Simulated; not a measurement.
# YRbS2, a composed functional: a self-consistent calculation at fixed positions

Program: an electronic-structure code (development build), plane waves with its own PAW datasets. The cell is a slab in vacuum. It was generated, and needn't be a real material.

## Input

Lengths are in Å, energies in eV and positions fractional. Keys for the starting density, mixing and convergence are left out.

```yaml
crystal:
  lattice:
    - [7.820763, 0.0, 0.0]
    - [1.08088, -3.784312, 0.0]
    - [0.0, 0.0, 11.440443]
  atoms:
    - { symbol: "Y", position: [0.451039, 0.094409, 0.25577] }
    - { symbol: Rb, position: [0.97007, 0.836397, 0.117275] }
    - { symbol: S, position: [0.642261, 0.479316, 0.175955] }
    - { symbol: S, position: [0.302767, 0.142234, 0.038832] }
kpoints:
  mp_grid: { grid: [3, 5, 1], shift: [0.5, 0.0, 0.0] }
magnetization:
  spin_polarized: false
scf:
  occupations: { method: fermi_dirac }
  lower_state_search: "off"
hamiltonian:
  pseudopotentials: { kind: paw }
  xc:
    exchange: { pbe: { weight: 1.0, kappa: 1.284, mu: 0.1291 } }
    correlation: pbe
basis:
  ecutwfc: 420
```

## Result

- Free energy: -8780.3666 eV per cell, -2195.0916 eV per atom (its zero depends on the PAW datasets)
- Energy extrapolated to zero smearing: -8780.3254 eV per cell
- Valence electrons: 32
- k-points at the start of the run: 8
- Spin: not polarised

Electrons near each atom are the smooth valence density's integral over a sphere (radii in Å: Y 1.40, Rb 1.40, S 1.32). The spheres may overlap, only waves up to 11 Å⁻¹ are summed, and the values aren't ionic charges.

| Atom | Electrons |
|---|---|
| Y 1 | 8.88 |
| Rb 2 | 7.47 |
| S 3 | 5.30 |
| S 4 | 5.08 |

Long-wave Fourier components of the smooth valence density, as its integral over the cell times exp(-iG·r), in electrons:

| h k l | d, Å | Re | Im |
|---|---|---|---|
| 0 0 1 | 11.440 | 14.2 | -22.3 |
| 1 0 0 | 7.520 | -6.61 | -2.33 |
| 1 0 1 | 6.284 | 3.08 | 4.83 |
| 1 0 -1 | 6.284 | 1.55 | -8.92 |
| 0 0 2 | 5.720 | -6.44 | -12.8 |
| 1 0 2 | 4.553 | 10.0 | -7.03 |
| 1 0 -2 | 4.553 | 6.25 | 0.21 |
| 1 1 0 | 3.829 | -5.16 | 3.00 |
| 0 0 3 | 3.813 | -3.69 | 0.48 |
| 0 1 0 | 3.784 | 6.71 | -2.43 |
| 2 0 0 | 3.760 | 6.58 | 4.22 |
| 1 1 1 | 3.631 | 1.92 | 4.66 |
| 1 1 -1 | 3.631 | -3.08 | -2.02 |
| 0 1 1 | 3.593 | 0.72 | -3.83 |

This state isn't known to be the ground state.
